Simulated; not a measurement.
# Ni2P2Pr, PBE +U: a self-consistent calculation at fixed positions

Program: an electronic-structure code (development build), plane waves with its own PAW datasets. The cell matches entry 1538580 of the Crystallography Open Database, at 1.020 times its volume per atom.

## Input

Lengths are in Å, energies in eV and positions fractional. Keys for the starting density, mixing and convergence are left out.

```yaml
crystal:
  lattice:
    - [-1.98893787, 1.98893787, 4.77757773]
    - [1.98893787, -1.98893787, 4.77757773]
    - [1.98893787, 1.98893787, -4.77757773]
  atoms:
    - { symbol: Ni, position: [0.75, 0.25, 0.5], spin: 2.0 }
    - { symbol: Ni, position: [0.25, 0.75, 0.5], spin: -2.0 }
    - { symbol: P, position: [0.375, 0.375, 0.0] }
    - { symbol: P, position: [0.625, 0.625, 0.0] }
    - { symbol: Pr, position: [0.0, 0.0, 0.0], spin: 2.0 }
kpoints:
  mp_grid: { grid: [5, 5, 6], shift: [0.0, 0.0, 0.0] }
magnetization:
  spin_polarized: true
scf:
  occupations: { method: cold, width: 0.0159 }
hamiltonian:
  pseudopotentials: { kind: paw }
  xc: pbe
  hubbard:
    projectors: all-electron-ortho-atomic
    sites:
      - { species: Ni, l: d, u_eff: 2.62 }
      - { species: Pr, l: f, u_eff: 4.31 }
basis:
  ecutwfc: 420
```

## Result

- Free energy: -20127.2634 eV per cell, -4025.4527 eV per atom (its zero depends on the PAW datasets)
- Energy extrapolated to zero smearing: -20127.2634 eV per cell
- Valence electrons: 59
- k-points at the start of the run: 48
- Spin: collinear
- Total spin moment of the cell: about 2.0 μB

Electrons near each atom are the smooth valence density's integral over a sphere (radii in Å: Ni 1.38, P 1.39, Pr 1.40). The spheres may overlap, only waves up to 11 Å⁻¹ are summed, and the values aren't ionic charges. The spin moments are the program's own, from other spheres that don't overlap.

| Atom | Electrons | Spin moment, μB |
|---|---|---|
| Ni 1 | 18.01 | -0.01 |
| Ni 2 | 18.01 | -0.01 |
| P 3 | 4.87 | -0.01 |
| P 4 | 4.87 | -0.01 |
| Pr 5 | 10.49 | 1.98 |

Long-wave Fourier components of the smooth valence density, as its integral over the cell times exp(-iG·r), in electrons:

| h k l | d, Å | Re | Im |
|---|---|---|---|
| 1 1 -1 | 4.778 | -23.0 | 0.00 |
| 0 1 0 | 3.672 | 3.60 | 0.00 |
| 0 1 -1 | 3.672 | 3.60 | 0.00 |
| 1 0 0 | 3.672 | 3.60 | 0.00 |
| 1 0 -1 | 3.672 | 3.60 | 0.00 |
| 0 0 1 | 2.813 | -18.5 | 0.00 |
| 1 -1 0 | 2.813 | -18.5 | 0.00 |
| 1 2 -2 | 2.486 | 5.53 | 0.00 |
| 1 2 -1 | 2.486 | 5.53 | 0.00 |
| 2 1 -2 | 2.486 | 5.53 | 0.00 |
| 2 1 -1 | 2.486 | 5.53 | 0.00 |
| 0 2 -1 | 2.424 | 28.1 | 0.00 |
| 1 1 0 | 2.424 | 28.1 | 0.00 |
| 1 1 -2 | 2.424 | 28.1 | 0.00 |

This state isn't known to be the ground state. An open f shell has many self-consistent states, and a run often ends in a higher one.
